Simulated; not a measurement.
# Si2Ni2Nd, PBE: a self-consistent calculation at fixed positions

Program: an electronic-structure code (development build), plane waves with its own PAW datasets. The cell is a known structure type with other elements put in, at an estimated volume. It was generated, and needn't be a real material.

## Input

Lengths are in Å, energies in eV and positions fractional. Keys for the starting density, mixing and convergence are left out.

```yaml
crystal:
  lattice:
    - [0.0, 4.06490082, 0.0]
    - [4.06490082, 0.0, 0.0]
    - [2.0324499, 2.0324499, -4.90272813]
  atoms:
    - { symbol: Si, position: [0.37, 0.37, 0.26] }
    - { symbol: Si, position: [0.63, 0.63, 0.74] }
    - { symbol: Ni, position: [0.75, 0.25, 0.5], spin: 2.0 }
    - { symbol: Ni, position: [0.25, 0.75, 0.5], spin: 2.0 }
    - { symbol: Nd, position: [0.0, 0.0, 0.0], spin: 3.0 }
kpoints:
  mp_grid: { grid: [5, 5, 4], shift: [0.5, 0.5, 0.0] }
magnetization:
  spin_polarized: true
scf:
  occupations: { method: gaussian, width: 0.0138 }
hamiltonian:
  pseudopotentials: { kind: paw }
  xc: pbe
basis:
  ecutwfc: 420
```

## Result

- Free energy: -20285.8519 eV per cell, -4057.1704 eV per atom (its zero depends on the PAW datasets)
- Energy extrapolated to zero smearing: -20285.8517 eV per cell
- Valence electrons: 58
- k-points at the start of the run: 33
- Spin: collinear
- Total spin moment of the cell: about 3.1 μB

Electrons near each atom are the smooth valence density's integral over a sphere (radii in Å: Si 1.40, Ni 1.38, Nd 1.40). The spheres may overlap, only waves up to 11 Å⁻¹ are summed, and the values aren't ionic charges. The spin moments are the program's own, from other spheres that don't overlap.

| Atom | Electrons | Spin moment, μB |
|---|---|---|
| Si 1 | 3.57 | -0.01 |
| Si 2 | 3.57 | -0.01 |
| Ni 3 | 17.81 | -0.07 |
| Ni 4 | 17.81 | -0.07 |
| Nd 5 | 11.53 | 3.13 |

Long-wave Fourier components of the smooth valence density, as its integral over the cell times exp(-iG·r), in electrons:

| h k l | d, Å | Re | Im |
|---|---|---|---|
| 0 0 1 | 4.903 | -22.3 | 0.00 |
| 0 1 0 | 3.755 | 5.90 | 0.00 |
| 0 1 1 | 3.755 | 5.90 | 0.00 |
| 1 0 0 | 3.755 | 5.90 | 0.00 |
| 1 0 1 | 3.755 | 5.90 | 0.00 |
| 1 1 1 | 2.874 | -18.7 | 0.00 |
| 1 -1 0 | 2.874 | -18.7 | 0.00 |
| 0 1 2 | 2.547 | 6.09 | 0.00 |
| 0 1 -1 | 2.547 | 6.08 | 0.00 |
| 1 0 2 | 2.547 | 6.09 | 0.00 |
| 1 0 -1 | 2.547 | 6.08 | 0.00 |
| 1 1 0 | 2.480 | 29.3 | 0.00 |
| 1 1 2 | 2.480 | 29.3 | 0.00 |
| 1 -1 1 | 2.480 | 29.3 | 0.00 |

This state isn't known to be the ground state. An open f shell has many self-consistent states, and a run often ends in a higher one.
